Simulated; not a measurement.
# S4Cr2Cu2, r2SCAN: a self-consistent calculation at fixed positions

Program: an electronic-structure code (development build), plane waves with its own PAW datasets. The cell is strained, with displaced atoms. It was generated, and needn't be a real material.

## Input

Lengths are in Å, energies in eV and positions fractional. Keys for the starting density, mixing and convergence are left out.

```yaml
crystal:
  lattice:
    - [5.324928, 3.02594, -0.02629]
    - [-1.750705, 2.983901, -0.018798]
    - [1.768228, 0.965649, 6.272611]
  atoms:
    - { symbol: S, position: [0.236196, 0.504535, 0.752629], spin: 0.0 }
    - { symbol: S, position: [0.741227, 0.903674, 0.776545], spin: 0.0 }
    - { symbol: Cr, position: [0.131483, 0.061666, 0.619324], spin: 3.0 }
    - { symbol: Cr, position: [0.615469, 0.551088, 0.552918], spin: -3.0 }
    - { symbol: S, position: [0.371387, 0.426529, 0.313025], spin: 0.0 }
    - { symbol: S, position: [0.850259, 0.052165, 0.388332], spin: 0.0 }
    - { symbol: Cu, position: [0.994878, 0.029758, 0.040796], spin: 1.0 }
    - { symbol: Cu, position: [0.522973, 0.43579, 0.025828], spin: -1.0 }
kpoints:
  mp_grid: { grid: [3, 5, 3], shift: [0.5, 0.5, 0.0] }
magnetization:
  spin_polarized: true
scf:
  occupations: { method: fermi_dirac }
hamiltonian:
  pseudopotentials: { kind: paw }
  xc: r2scan
basis:
  ecutwfc: 500
```

## Result

- Free energy: -23651.8343 eV per cell, -2956.4793 eV per atom (its zero depends on the PAW datasets)
- Energy extrapolated to zero smearing: -23651.8036 eV per cell
- Valence electrons: 90
- k-points at the start of the run: 23
- Spin: collinear
- Total spin moment of the cell: about -0.2 μB

Electrons near each atom are the smooth valence density's integral over a sphere (radii in Å: S 1.32, Cr 1.40, Cu 1.40). The spheres may overlap, only waves up to 11 Å⁻¹ are summed, and the values aren't ionic charges. The spin moments are the program's own, from other spheres that don't overlap.

| Atom | Electrons | Spin moment, μB |
|---|---|---|
| S 1 | 5.90 | -0.01 |
| S 2 | 5.61 | -0.03 |
| Cr 3 | 13.89 | 2.14 |
| Cr 4 | 13.66 | -2.45 |
| S 5 | 5.88 | -0.01 |
| S 6 | 5.58 | 0.05 |
| Cu 7 | 18.39 | 0.03 |
| Cu 8 | 18.99 | -0.03 |

Long-wave Fourier components of the smooth valence density, as the integral over the cell of the density times exp(-iG·r), in electrons:

| h k l | d, Å | Re | Im |
|---|---|---|---|
| 0 0 1 | 6.281 | 8.76 | 7.21 |
| 1 0 0 | 5.839 | -1.07 | 2.60 |
| 1 0 1 | 5.114 | 4.78 | 3.43 |
| 1 0 -1 | 3.750 | -1.58 | -0.80 |
| 0 1 0 | 3.459 | 0.33 | -10.1 |
| 1 0 2 | 3.197 | -8.58 | 4.64 |
| 0 0 2 | 3.140 | 28.1 | -21.8 |
| 0 1 -1 | 3.044 | 5.46 | -8.77 |
| 2 0 1 | 3.018 | 41.5 | -1.28 |
| 0 1 1 | 3.016 | -1.27 | -5.49 |
| 1 -1 0 | 2.989 | 48.0 | -3.78 |
| 1 1 0 | 2.963 | 37.2 | -6.76 |
| 2 0 0 | 2.920 | 22.6 | -17.3 |
| 1 -1 1 | 2.889 | 11.5 | 1.48 |

This state isn't known to be the ground state.
